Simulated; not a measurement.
# Na4F8H4, r2SCAN: a self-consistent calculation at fixed positions

Program: an electronic-structure code (development build), plane waves with its own PAW datasets. The cell is a slab in vacuum. It was generated, and needn't be a real material.

## Input

Lengths are in Å, energies in eV and positions fractional. Keys for the starting density, mixing and convergence are left out.

```yaml
crystal:
  lattice:
    - [3.500503, 0.0, 0.0]
    - [-1.761675, -4.929074, 0.0]
    - [0.0, 0.0, 27.78101686]
  atoms:
    - { symbol: Na, position: [0.875205, 0.000169, 0.30596432] }
    - { symbol: Na, position: [0.528824, 0.161, 0.41563515] }
    - { symbol: Na, position: [0.094207, 0.306207, 0.52375456] }
    - { symbol: Na, position: [0.705407, 0.418352, 0.63003618] }
    - { symbol: F, position: [0.078919, 0.362724, 0.36919168] }
    - { symbol: F, position: [0.668952, 0.518564, 0.47738704] }
    - { symbol: F, position: [0.268269, 0.62708, 0.58713144] }
    - { symbol: F, position: [0.779845, 0.722431, 0.69403568] }
    - { symbol: F, position: [0.342317, 0.824525, 0.34622271] }
    - { symbol: F, position: [0.909896, 0.947168, 0.4621601] }
    - { symbol: F, position: [0.501498, 0.083886, 0.56383099] }
    - { symbol: F, position: [0.067353, 0.230278, 0.68028737] }
    - { symbol: H, position: [0.217058, 0.566164, 0.35900822] }
    - { symbol: H, position: [0.786184, 0.740015, 0.47128741] }
    - { symbol: H, position: [0.412646, 0.856577, 0.58082849] }
    - { symbol: H, position: [0.034916, 0.988712, 0.68584587] }
kpoints:
  mp_grid: { grid: [6, 4, 1], shift: [0.5, 0.5, 0.0] }
magnetization:
  spin_polarized: false
scf:
  occupations: { method: cold, width: 0.0508 }
  lower_state_search: "off"
hamiltonian:
  pseudopotentials: { kind: paw }
  xc: r2scan
efield:
  axis: 3
  dipole_correction: true
  amplitude: -0.068
basis:
  ecutwfc: 500
```

## Result

- Free energy: -12505.7507 eV per cell, -781.6094 eV per atom (its zero depends on the PAW datasets)
- Energy extrapolated to zero smearing: -12505.7500 eV per cell
- Valence electrons: 96
- k-points at the start of the run: 12
- Spin: not polarised

Electrons near each atom are the smooth valence density's integral over a sphere (radii in Å: Na 1.40, F 0.96, H 0.66). The spheres may overlap, only waves up to 11 Å⁻¹ are summed, and the values aren't ionic charges.

| Atom | Electrons |
|---|---|
| Na 1 | 8.29 |
| Na 2 | 8.25 |
| Na 3 | 8.29 |
| Na 4 | 8.30 |
| F 5 | 6.82 |
| F 6 | 6.82 |
| F 7 | 6.79 |
| F 8 | 6.57 |
| F 9 | 6.75 |
| F 10 | 6.84 |
| F 11 | 6.77 |
| F 12 | 6.68 |
| H 13 | 0.89 |
| H 14 | 1.11 |
| H 15 | 0.79 |
| H 16 | 0.57 |

Long-wave Fourier components of the smooth valence density, as its integral over the cell times exp(-iG·r), in electrons:

| h k l | d, Å | Re | Im |
|---|---|---|---|
| 0 0 1 | 27.781 | -68.8 | 1.27 |
| 0 0 2 | 13.890 | 14.1 | -0.72 |
| 0 0 3 | 9.260 | 18.4 | -0.77 |
| 0 0 4 | 6.945 | -11.2 | 0.38 |
| 0 0 5 | 5.556 | -9.79 | 2.15 |
| 0 1 0 | 4.929 | 1.93 | -10.9 |
| 0 1 1 | 4.853 | 2.32 | -2.80 |
| 0 1 -1 | 4.853 | 0.13 | 24.5 |
| 0 1 2 | 4.645 | -6.33 | 5.19 |
| 0 1 -2 | 4.645 | -4.28 | -23.1 |
| 0 0 6 | 4.630 | 13.0 | -2.82 |
| 0 1 3 | 4.351 | 1.22 | -0.08 |
| 0 1 -3 | 4.351 | 3.30 | 6.97 |
| 0 1 4 | 4.020 | 9.23 | -1.83 |

This state isn't known to be the ground state.
